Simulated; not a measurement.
# Ag4, a composed functional: a self-consistent calculation at fixed positions

Program: an electronic-structure code (development build), plane waves with its own PAW datasets. The cell is a known structure type with other elements put in, at an estimated volume. It was generated, and needn't be a real material.

## Input

Lengths are in Å, energies in eV and positions fractional. Keys for the starting density, mixing and convergence are left out.

```yaml
crystal:
  lattice:
    - [1.571974, 2.722738, 0.0]
    - [-1.571974, 2.722738, 0.0]
    - [0.0, 0.0, 10.181182]
  atoms:
    - { symbol: Ag, position: [0.0, 0.0, 0.0] }
    - { symbol: Ag, position: [0.0, 0.0, 0.5] }
    - { symbol: Ag, position: [0.33333, 0.33334, 0.75] }
    - { symbol: Ag, position: [0.66666, 0.66667, 0.25] }
kpoints:
  mp_grid: { grid: [7, 7, 2], shift: [0.0, 0.0, 0.0] }
magnetization:
  spin_polarized: false
scf:
  occupations: { method: fermi_dirac }
  lower_state_search: "off"
hamiltonian:
  pseudopotentials: { kind: paw }
  xc: { exchange: pbe, correlation: lda }
basis:
  ecutwfc: 420
```

## Result

- Free energy: -30575.3493 eV per cell, -7643.8373 eV per atom (its zero depends on the PAW datasets)
- Energy extrapolated to zero smearing: -30575.3346 eV per cell
- Valence electrons: 76
- k-points at the start of the run: 16
- Spin: not polarised

Electrons near each atom are the smooth valence density's integral over a sphere (radii in Å: Ag 1.40). The spheres may overlap, only waves up to 11 Å⁻¹ are summed, and the values aren't ionic charges.

| Atom | Electrons |
|---|---|
| Ag 1 | 17.91 |
| Ag 2 | 17.91 |
| Ag 3 | 17.91 |
| Ag 4 | 17.91 |

Long-wave Fourier components of the smooth valence density, as its integral over the cell times exp(-iG·r), in electrons:

| h k l | d, Å | Re | Im |
|---|---|---|---|
| 0 1 0 | 2.723 | 11.7 | 0.00 |
| 1 0 0 | 2.723 | 11.7 | 0.00 |
| 1 1 0 | 2.723 | 11.7 | 0.00 |
| 0 1 1 | 2.630 | 19.7 | 0.00 |
| 0 1 -1 | 2.630 | -19.7 | 0.00 |
| 1 0 1 | 2.630 | 19.7 | 0.00 |
| 1 0 -1 | 2.630 | -19.7 | 0.00 |
| 1 1 1 | 2.630 | -19.7 | 0.00 |
| 1 1 -1 | 2.630 | 19.7 | 0.00 |
| 0 0 4 | 2.545 | 44.2 | 0.00 |
| 0 1 2 | 2.401 | 31.3 | 0.00 |
| 0 1 -2 | 2.401 | 31.3 | 0.00 |
| 1 0 2 | 2.401 | 31.3 | 0.00 |
| 1 0 -2 | 2.401 | 31.3 | 0.00 |

This state isn't known to be the ground state.
